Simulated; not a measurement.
# ScF6Rb2Cs, r2SCAN: a self-consistent calculation at fixed positions

Program: an electronic-structure code (development build), plane waves with its own PAW datasets. The cell is a known structure type with other elements put in, at an estimated volume. It was generated, and needn't be a real material.

## Input

Lengths are in Å, energies in eV and positions fractional. Keys for the starting density, mixing and convergence are left out.

```yaml
crystal:
  lattice:
    - [0.0, 4.565171, 4.565171]
    - [4.565171, 0.0, 4.565171]
    - [4.565171, 4.565171, 0.0]
  atoms:
    - { symbol: Sc, position: [0.0, 0.0, 0.0] }
    - { symbol: F, position: [0.78, 0.22, 0.22] }
    - { symbol: F, position: [0.22, 0.78, 0.22] }
    - { symbol: F, position: [0.22, 0.78, 0.78] }
    - { symbol: F, position: [0.78, 0.22, 0.78] }
    - { symbol: F, position: [0.22, 0.22, 0.78] }
    - { symbol: F, position: [0.78, 0.78, 0.22] }
    - { symbol: Rb, position: [0.25, 0.25, 0.25] }
    - { symbol: Rb, position: [0.75, 0.75, 0.75] }
    - { symbol: Cs, position: [0.5, 0.5, 0.5] }
kpoints:
  mp_grid: { grid: [4, 4, 4], shift: [0.0, 0.0, 0.0] }
magnetization:
  spin_polarized: false
scf:
  occupations: { method: fermi_dirac }
  lower_state_search: "off"
hamiltonian:
  pseudopotentials: { kind: paw }
  xc: r2scan
basis:
  ecutwfc: 500
```

## Result

- Free energy: -19257.7535 eV per cell, -1925.7754 eV per atom (its zero depends on the PAW datasets)
- Energy extrapolated to zero smearing: -19257.7535 eV per cell
- Valence electrons: 80
- k-points at the start of the run: 8
- Spin: not polarised

Electrons near each atom are the smooth valence density's integral over a sphere (radii in Å: Sc 1.40, F 0.96, Rb 1.40, Cs 1.40). The spheres may overlap, only waves up to 11 Å⁻¹ are summed, and the values aren't ionic charges.

| Atom | Electrons |
|---|---|
| Sc 1 | 10.24 |
| F 2 | 6.76 |
| F 3 | 6.76 |
| F 4 | 6.76 |
| F 5 | 6.76 |
| F 6 | 6.76 |
| F 7 | 6.76 |
| Rb 8 | 7.43 |
| Rb 9 | 7.43 |
| Cs 10 | 6.85 |

Long-wave Fourier components of the smooth valence density, as its integral over the cell times exp(-iG·r), in electrons:

| h k l | d, Å | Re | Im |
|---|---|---|---|
| 0 1 0 | 5.271 | 9.92 | 0.00 |
| 1 0 0 | 5.271 | 9.92 | 0.00 |
| 1 1 1 | 5.271 | 9.92 | 0.00 |
| 0 0 1 | 5.271 | 9.92 | 0.00 |
| 0 1 1 | 4.565 | 15.2 | 0.00 |
| 1 0 1 | 4.565 | 15.2 | 0.00 |
| 1 1 0 | 4.565 | 15.2 | 0.00 |
| 1 -1 0 | 3.228 | 9.28 | 0.00 |
| 1 2 1 | 3.228 | 9.28 | 0.00 |
| 2 1 1 | 3.228 | 9.28 | 0.00 |
| 0 1 -1 | 3.228 | 9.28 | 0.00 |
| 1 0 -1 | 3.228 | 9.28 | 0.00 |
| 1 1 2 | 3.228 | 9.28 | 0.00 |
| 1 -1 1 | 2.753 | 1.60 | 0.00 |

This state isn't known to be the ground state.
